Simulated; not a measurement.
# Ba2Cd2Sb2Cl2, PBE with spin-orbit coupling: a self-consistent calculation at fixed positions

Program: an electronic-structure code (development build), plane waves with its own PAW datasets. The cell is a known structure type with other elements put in, then strained and with its atoms displaced. It was generated, and needn't be a real material.

## Input

Lengths are in Å, energies in eV and positions fractional. Keys for the starting density, mixing and convergence are left out.

```yaml
crystal:
  lattice:
    - [4.964863, 0.001032, 0.001163]
    - [0.001032, 4.968987, -0.010638]
    - [0.002473, -0.022628, 10.558588]
  atoms:
    - { symbol: Ba, position: [0.264526, 0.242897, 0.359643] }
    - { symbol: Ba, position: [0.73688, 0.767172, 0.632176] }
    - { symbol: Cd, position: [0.212219, 0.747595, 0.012564] }
    - { symbol: Cd, position: [0.784811, 0.250424, 0.006823] }
    - { symbol: Sb, position: [0.234848, 0.265541, 0.804276] }
    - { symbol: Sb, position: [0.748921, 0.762226, 0.180643] }
    - { symbol: Cl, position: [0.266711, 0.773386, 0.495105] }
    - { symbol: Cl, position: [0.74842, 0.235283, 0.49086] }
kpoints:
  mp_grid: { grid: [4, 4, 2], shift: [0.0, 0.0, 0.5] }
magnetization:
  noncollinear: true
  spin_orbit: true
scf:
  occupations: { method: gaussian, width: 0.0225 }
hamiltonian:
  pseudopotentials: { kind: paw_fr }
  xc: pbe
basis:
  ecutwfc: 420
```

## Result

- Free energy: -43564.2060 eV per cell, -5445.5257 eV per atom (its zero depends on the PAW datasets)
- Energy extrapolated to zero smearing: -43564.2060 eV per cell
- Valence electrons: 104
- k-points at the start of the run: 16
- Spin: spinor wavefunctions, with every site's spin moment under 0.01 μB

Electrons near each atom are the smooth valence density's integral over a sphere (radii in Å: Ba 1.40, Cd 1.40, Sb 1.40, Cl 1.28). The spheres may overlap, only waves up to 11 Å⁻¹ are summed, and the values aren't ionic charges.

| Atom | Electrons |
|---|---|
| Ba 1 | 7.41 |
| Ba 2 | 7.40 |
| Cd 3 | 18.58 |
| Cd 4 | 18.57 |
| Sb 5 | 13.02 |
| Sb 6 | 13.07 |
| Cl 7 | 6.36 |
| Cl 8 | 6.36 |

Long-wave Fourier components of the smooth valence density, as its integral over the cell times exp(-iG·r), in electrons:

| h k l | d, Å | Re | Im |
|---|---|---|---|
| 0 0 1 | 10.559 | 24.3 | -2.67 |
| 0 0 2 | 5.279 | 26.0 | -4.92 |
| 0 1 0 | 4.969 | 1.75 | -0.05 |
| 1 0 0 | 4.965 | 7.02 | 0.16 |
| 0 1 -1 | 4.503 | -15.3 | 2.46 |
| 1 0 1 | 4.494 | 21.3 | 1.62 |
| 1 0 -1 | 4.492 | -3.29 | 0.14 |
| 0 1 1 | 4.489 | 11.0 | -0.86 |
| 0 1 -2 | 3.626 | -23.6 | 3.04 |
| 1 0 2 | 3.618 | 27.6 | 1.72 |
| 1 0 -2 | 3.616 | -16.5 | 2.22 |
| 0 1 2 | 3.611 | 25.5 | 0.27 |
| 0 0 3 | 3.519 | 9.66 | -8.56 |
| 1 1 0 | 3.513 | 8.35 | 0.86 |

This state isn't known to be the ground state.
